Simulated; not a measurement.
# F5KVCs2, PBE: a self-consistent calculation at fixed positions

Program: an electronic-structure code (development build), plane waves with its own PAW datasets. The cell is a crystal's, with a point defect. It was generated, and needn't be a real material.

## Input

Lengths are in Å, energies in eV and positions fractional. Keys for the starting density, mixing and convergence are left out.

```yaml
crystal:
  lattice:
    - [0.047495, 4.335772, 4.251464]
    - [4.356769, -0.051982, 4.350941]
    - [4.453951, 4.532431, -0.149164]
  atoms:
    - { symbol: F, position: [0.213854, 0.775171, 0.221252] }
    - { symbol: F, position: [0.212628, 0.784284, 0.780867] }
    - { symbol: F, position: [0.773611, 0.220001, 0.779241] }
    - { symbol: F, position: [0.209933, 0.212703, 0.782696] }
    - { symbol: F, position: [0.786918, 0.793732, 0.211667] }
    - { symbol: K, position: [0.514744, 0.505042, 0.491764] }
    - { symbol: V, position: [0.009853, 0.991, 0.994796] }
    - { symbol: Cs, position: [0.261696, 0.253646, 0.252324] }
    - { symbol: Cs, position: [0.750632, 0.745128, 0.749729] }
kpoints:
  mp_grid: { grid: [4, 4, 4], shift: [0.0, 0.5, 0.5] }
magnetization:
  spin_polarized: false
scf:
  occupations: { method: fermi_dirac }
  lower_state_search: "off"
hamiltonian:
  pseudopotentials: { kind: paw }
  xc: pbe
basis:
  ecutwfc: 420
```

## Result

- Free energy: -19841.1636 eV per cell, -2204.5737 eV per atom (its zero depends on the PAW datasets)
- Energy extrapolated to zero smearing: -19840.9536 eV per cell
- Valence electrons: 75
- k-points at the start of the run: 32
- Spin: not polarised

Electrons near each atom are the smooth valence density's integral over a sphere (radii in Å: F 0.96, K 1.40, V 1.40, Cs 1.40). The spheres may overlap, only waves up to 11 Å⁻¹ are summed, and the values aren't ionic charges.

| Atom | Electrons |
|---|---|
| F 1 | 6.73 |
| F 2 | 6.75 |
| F 3 | 6.72 |
| F 4 | 6.75 |
| F 5 | 6.76 |
| K 6 | 7.93 |
| V 7 | 13.28 |
| Cs 8 | 6.71 |
| Cs 9 | 6.72 |

Long-wave Fourier components of the smooth valence density, as its integral over the cell times exp(-iG·r), in electrons:

| h k l | d, Å | Re | Im |
|---|---|---|---|
| 0 0 1 | 5.256 | 10.2 | 6.42 |
| 0 1 0 | 5.104 | 10.3 | 7.03 |
| 1 1 1 | 5.025 | 11.7 | 7.27 |
| 1 0 0 | 4.955 | 10.3 | -6.06 |
| 1 0 1 | 4.453 | 13.6 | 0.10 |
| 0 1 1 | 4.380 | 25.7 | 3.65 |
| 1 1 0 | 4.370 | 14.3 | 0.41 |
| 0 1 -1 | 3.210 | 5.74 | -0.13 |
| 1 1 2 | 3.174 | 16.0 | 1.82 |
| 1 0 -1 | 3.109 | 16.1 | -3.50 |
| 1 2 1 | 3.078 | 16.1 | 2.91 |
| 1 -1 0 | 3.073 | 15.3 | -3.89 |
| 2 1 1 | 3.035 | 5.11 | -2.38 |
| 1 0 2 | 2.747 | 0.86 | 5.01 |

This state isn't known to be the ground state.
